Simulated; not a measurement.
# PLiS4Zn, a composed functional: a self-consistent calculation at fixed positions

Program: an electronic-structure code (development build), plane waves with its own PAW datasets. The cell is strained, with displaced atoms. It was generated, and needn't be a real material.

## Input

Lengths are in Å, energies in eV and positions fractional. Keys for the starting density, mixing and convergence are left out.

```yaml
crystal:
  lattice:
    - [0.094101, 5.688327, 0.199193]
    - [5.751805, 0.094101, 0.062792]
    - [2.874179, 2.736491, -4.303379]
  atoms:
    - { symbol: P, position: [0.766691, 0.266921, 0.50906] }
    - { symbol: Li, position: [0.465818, 0.470851, 0.095092] }
    - { symbol: S, position: [0.426186, 0.886743, 0.708105] }
    - { symbol: S, position: [0.053978, 0.111913, 0.316249] }
    - { symbol: S, position: [0.873162, 0.327113, 0.696962] }
    - { symbol: S, position: [0.659007, 0.621422, 0.231298] }
    - { symbol: Zn, position: [0.011439, 0.030151, 0.009739] }
kpoints:
  mp_grid: { grid: [4, 4, 4], shift: [0.5, 0.0, 0.5] }
magnetization:
  spin_polarized: false
scf:
  occupations: { method: fermi_dirac }
  lower_state_search: "off"
hamiltonian:
  pseudopotentials: { kind: paw }
  xc: { exchange: rpbe, correlation: lda }
basis:
  ecutwfc: 420
```

## Result

- Free energy: -8029.8310 eV per cell, -1147.1187 eV per atom (its zero depends on the PAW datasets)
- Energy extrapolated to zero smearing: -8029.8310 eV per cell
- Valence electrons: 44
- k-points at the start of the run: 32
- Spin: not polarised

Electrons near each atom are the smooth valence density's integral over a sphere (radii in Å: P 1.39, Li 1.40, S 1.32, Zn 1.40). The spheres may overlap, only waves up to 11 Å⁻¹ are summed, and the values aren't ionic charges.

| Atom | Electrons |
|---|---|
| P 1 | 6.10 |
| Li 2 | 3.08 |
| S 3 | 5.26 |
| S 4 | 5.69 |
| S 5 | 6.14 |
| S 6 | 5.48 |
| Zn 7 | 11.41 |

Long-wave Fourier components of the smooth valence density, as the integral over the cell of the density times exp(-iG·r), in electrons:

| h k l | d, Å | Re | Im |
|---|---|---|---|
| 1 0 0 | 4.936 | 9.08 | 5.46 |
| 0 1 0 | 4.866 | 8.86 | -6.21 |
| 0 1 1 | 4.777 | 7.47 | 5.05 |
| 1 0 1 | 4.634 | 6.72 | -5.35 |
| 0 0 1 | 4.426 | 5.04 | -1.68 |
| 1 1 1 | 4.105 | 7.79 | -1.06 |
| 1 -1 0 | 3.976 | 8.95 | 3.64 |
| 1 1 0 | 3.111 | 12.5 | -12.6 |
| 1 -1 -1 | 3.010 | 13.4 | 11.7 |
| 1 1 2 | 2.917 | 8.60 | 3.86 |
| 1 -1 1 | 2.908 | 11.2 | -10.8 |
| 0 2 1 | 2.874 | 1.90 | -6.47 |
| 2 0 1 | 2.838 | 2.21 | -2.84 |
| 1 0 -1 | 2.695 | 5.18 | -1.33 |

This state isn't known to be the ground state.
